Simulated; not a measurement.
# CoO3Y2, a composed functional: a self-consistent calculation at fixed positions

Program: an electronic-structure code (development build), plane waves with its own PAW datasets. The cell is a known structure type with other elements put in, then strained and with its atoms displaced. It was generated, and needn't be a real material.

## Input

Lengths are in Å, energies in eV and positions fractional. Keys for the starting density, mixing and convergence are left out.

```yaml
crystal:
  lattice:
    - [2.463842, 2.328992, -0.001746]
    - [2.485754, -2.352229, 0.027587]
    - [1.514735, 0.061698, -10.764821]
  atoms:
    - { symbol: Co, position: [0.704355, 0.697154, 0.49653], spin: 3.0 }
    - { symbol: O, position: [0.188844, 0.183518, 0.504757], spin: 0.0 }
    - { symbol: O, position: [0.830215, 0.851579, 0.321717], spin: 0.0 }
    - { symbol: "Y", position: [0.303164, 0.303989, 0.27078], spin: 0.0 }
    - { symbol: "Y", position: [0.17937, 0.174081, 0.714602], spin: 0.0 }
    - { symbol: O, position: [0.714766, 0.717509, 0.661905], spin: 0.0 }
kpoints:
  mp_grid: { grid: [3, 3, 1], shift: [0, 0, 0] }
magnetization:
  spin_polarized: true
scf:
  occupations: { method: gaussian, width: 0.0102 }
hamiltonian:
  pseudopotentials: { kind: paw }
  xc:
    exchange: pbe
    correlation: pbe
    exx: { coeff: 0.194, omega: 0.183 }
basis:
  ecutwfc: 420
```

## Result

The hybrid ran on the mesh above. Its free energy and density were then corrected to a 5×5×2 mesh, by adding the change that a PBE run showed between the two meshes.

- Free energy: -14531.1238 eV per cell, -2421.8540 eV per atom (its zero depends on the PAW datasets)
- Valence electrons: 57
- k-points at the start of the run: 5
- Spin: collinear
- Total spin moment of the cell: about 2.8 μB

Electrons near each atom are the smooth valence density's integral over a sphere (radii in Å: Co 1.39, O 0.95, Y 1.40). The spheres may overlap, only waves up to 11 Å⁻¹ are summed, and the values aren't ionic charges. The spin moments are the program's own, from other spheres that don't overlap.

| Atom | Electrons | Spin moment, μB |
|---|---|---|
| Co 1 | 16.65 | 2.34 |
| O 2 | 5.61 | 0.16 |
| O 3 | 5.71 | 0.02 |
| Y 4 | 8.77 | -0.04 |
| Y 5 | 8.80 | 0.00 |
| O 6 | 5.75 | 0.04 |

Long-wave Fourier components of the smooth valence density, as its integral over the cell times exp(-iG·r), in electrons:

| h k l | d, Å | Re | Im |
|---|---|---|---|
| 0 0 1 | 10.772 | -31.6 | -0.64 |
| 0 0 2 | 5.386 | -0.28 | -1.72 |
| 0 0 3 | 3.591 | -2.06 | 2.01 |
| 0 1 0 | 3.405 | 0.40 | 5.89 |
| 1 0 0 | 3.368 | 0.00 | 6.23 |
| 0 1 1 | 3.328 | 0.68 | -8.99 |
| 1 0 1 | 3.311 | 0.99 | -8.98 |
| 0 1 -1 | 3.171 | 1.71 | -11.1 |
| 1 0 -1 | 3.125 | 1.22 | -11.4 |
| 1 0 2 | 2.995 | -3.78 | 13.1 |
| 0 1 2 | 2.994 | -4.33 | 13.4 |
| 0 1 -2 | 2.775 | -3.51 | 10.4 |
| 1 0 -2 | 2.734 | -2.35 | 10.4 |
| 0 0 4 | 2.693 | 19.5 | 1.11 |

This state isn't known to be the ground state.
